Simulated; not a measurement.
# HfLi2F6, a composed functional: a self-consistent calculation at fixed positions

Program: an electronic-structure code (development build), plane waves with its own PAW datasets. The cell matches entry 4331655 of the Crystallography Open Database, at 1.011 times its volume per atom.

## Input

Lengths are in Å, energies in eV and positions fractional. Keys for the starting density, mixing and convergence are left out.

```yaml
crystal:
  lattice:
    - [2.496716, 4.324436, 0.0]
    - [-2.496716, 4.324436, 0.0]
    - [0.0, 0.0, 4.662297]
  atoms:
    - { symbol: Hf, position: [0.0, 0.0, 0.0] }
    - { symbol: Li, position: [0.3333, 0.3334, 0.5] }
    - { symbol: Li, position: [0.6667, 0.6666, 0.5] }
    - { symbol: F, position: [0.0, 0.3278, 0.2554] }
    - { symbol: F, position: [0.6722, 0.0, 0.2554] }
    - { symbol: F, position: [0.3278, 0.6722, 0.2554] }
    - { symbol: F, position: [0.6722, 0.3278, 0.7446] }
    - { symbol: F, position: [0.3278, 0.0, 0.7446] }
    - { symbol: F, position: [0.0, 0.6722, 0.7446] }
kpoints:
  mp_grid: { grid: [4, 4, 4], shift: [0.0, 0.0, 0.0] }
magnetization:
  spin_polarized: false
scf:
  occupations: { method: fermi_dirac }
  lower_state_search: "off"
hamiltonian:
  pseudopotentials: { kind: paw }
  xc: { exchange: r2scan, correlation: pbesol }
basis:
  ecutwfc: 500
```

## Result

- Free energy: -21040.0854 eV per cell, -2337.7873 eV per atom (its zero depends on the PAW datasets)
- Energy extrapolated to zero smearing: -21040.0854 eV per cell
- Valence electrons: 74
- k-points at the start of the run: 24
- Spin: not polarised

Electrons near each atom are the smooth valence density's integral over a sphere (radii in Å: Hf 1.40, Li 1.40, F 0.96). The spheres may overlap, only waves up to 11 Å⁻¹ are summed, and the values aren't ionic charges.

| Atom | Electrons |
|---|---|
| Hf 1 | 24.29 |
| Li 2 | 3.37 |
| Li 3 | 3.37 |
| F 4 | 6.80 |
| F 5 | 6.80 |
| F 6 | 6.80 |
| F 7 | 6.80 |
| F 8 | 6.80 |
| F 9 | 6.80 |

Long-wave Fourier components of the smooth valence density, as its integral over the cell times exp(-iG·r), in electrons:

| h k l | d, Å | Re | Im |
|---|---|---|---|
| 0 0 1 | 4.662 | 15.3 | 0.00 |
| 0 1 0 | 4.324 | 19.2 | 0.00 |
| 1 0 0 | 4.324 | 19.2 | 0.00 |
| 1 1 0 | 4.324 | 19.2 | 0.00 |
| 0 1 1 | 3.171 | 19.7 | 0.00 |
| 0 1 -1 | 3.171 | 19.7 | 0.00 |
| 1 0 1 | 3.171 | 19.7 | 0.00 |
| 1 0 -1 | 3.171 | 19.7 | 0.00 |
| 1 1 1 | 3.171 | 19.7 | 0.00 |
| 1 1 -1 | 3.171 | 19.7 | 0.00 |
| 1 2 0 | 2.497 | 3.80 | 0.00 |
| 1 -1 0 | 2.497 | 3.80 | 0.00 |
| 2 1 0 | 2.497 | 3.80 | 0.00 |
| 0 0 2 | 2.331 | -10.4 | 0.00 |

This state isn't known to be the ground state.
